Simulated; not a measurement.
# Y4Se8Cu4, PBE: a self-consistent calculation at fixed positions

Program: an electronic-structure code (development build), plane waves with its own PAW datasets. The cell is a known structure type with other elements put in, then strained and with its atoms displaced. It was generated, and needn't be a real material.

## Input

Lengths are in Å, energies in eV and positions fractional. Keys for the starting density, mixing and convergence are left out.

```yaml
crystal:
  lattice:
    - [6.885494, -0.047357, 0.019601]
    - [-0.052249, 7.542077, -0.01921]
    - [-1.070402, -0.010518, 7.135444]
  atoms:
    - { symbol: "Y", position: [0.825118, 0.014707, 0.216224] }
    - { symbol: "Y", position: [0.237656, 0.543767, 0.261005] }
    - { symbol: "Y", position: [0.219468, 0.97639, 0.789937] }
    - { symbol: "Y", position: [0.794217, 0.436829, 0.726869] }
    - { symbol: Se, position: [0.395185, 0.626989, 0.756888] }
    - { symbol: Se, position: [0.648774, 0.144007, 0.802428] }
    - { symbol: Se, position: [0.598278, 0.413189, 0.284415] }
    - { symbol: Se, position: [0.385889, 0.906251, 0.240379] }
    - { symbol: Cu, position: [0.433668, 0.175532, 0.444135] }
    - { symbol: Cu, position: [0.553575, 0.674799, 0.038466] }
    - { symbol: Cu, position: [0.626753, 0.80158, 0.541467] }
    - { symbol: Cu, position: [0.447416, 0.376095, 0.926184] }
    - { symbol: Se, position: [0.088323, 0.262502, 0.479771] }
    - { symbol: Se, position: [0.849066, 0.680174, 0.955074] }
    - { symbol: Se, position: [0.939626, 0.76338, 0.478247] }
    - { symbol: Se, position: [0.099157, 0.270423, 0.005173] }
kpoints:
  mp_grid: { grid: [3, 3, 3], shift: [0.5, 0.5, 0.0] }
magnetization:
  spin_polarized: false
scf:
  occupations: { method: fermi_dirac }
  lower_state_search: "off"
hamiltonian:
  pseudopotentials: { kind: paw }
  xc: pbe
basis:
  ecutwfc: 420
```

## Result

- Free energy: -85663.2767 eV per cell, -5353.9548 eV per atom (its zero depends on the PAW datasets)
- Energy extrapolated to zero smearing: -85663.2753 eV per cell
- Valence electrons: 248
- k-points at the start of the run: 14
- Spin: not polarised

Electrons near each atom are the smooth valence density's integral over a sphere (radii in Å: Y 1.40, Se 1.40, Cu 1.40). The spheres may overlap, only waves up to 11 Å⁻¹ are summed, and the values aren't ionic charges.

| Atom | Electrons |
|---|---|
| Y 1 | 8.69 |
| Y 2 | 8.81 |
| Y 3 | 8.63 |
| Y 4 | 9.03 |
| Se 5 | 15.30 |
| Se 6 | 15.14 |
| Se 7 | 15.12 |
| Se 8 | 15.06 |
| Cu 9 | 18.41 |
| Cu 10 | 18.99 |
| Cu 11 | 18.40 |
| Cu 12 | 18.67 |
| Se 13 | 15.07 |
| Se 14 | 15.31 |
| Se 15 | 15.12 |
| Se 16 | 15.11 |

Long-wave Fourier components of the smooth valence density, as the integral over the cell of the density times exp(-iG·r), in electrons:

| h k l | d, Å | Re | Im |
|---|---|---|---|
| 0 1 0 | 7.542 | -16.1 | 1.98 |
| 0 0 1 | 7.138 | 4.33 | 1.34 |
| 1 0 0 | 6.812 | -50.3 | 7.32 |
| 1 0 -1 | 5.331 | -0.14 | 0.29 |
| 0 1 -1 | 5.197 | -28.1 | 8.15 |
| 0 1 1 | 5.171 | -27.5 | -7.35 |
| 1 -1 0 | 5.091 | 35.8 | 2.94 |
| 1 1 0 | 5.019 | -17.2 | -7.56 |
| 1 0 1 | 4.605 | -19.2 | -0.15 |
| 1 -1 -1 | 4.369 | 15.3 | 11.1 |
| 1 1 -1 | 4.338 | 27.7 | -17.7 |
| 1 -1 1 | 3.953 | 12.1 | 8.25 |
| 1 1 1 | 3.908 | 20.8 | -4.58 |
| 0 2 0 | 3.771 | -45.9 | -2.52 |

This state isn't known to be the ground state.
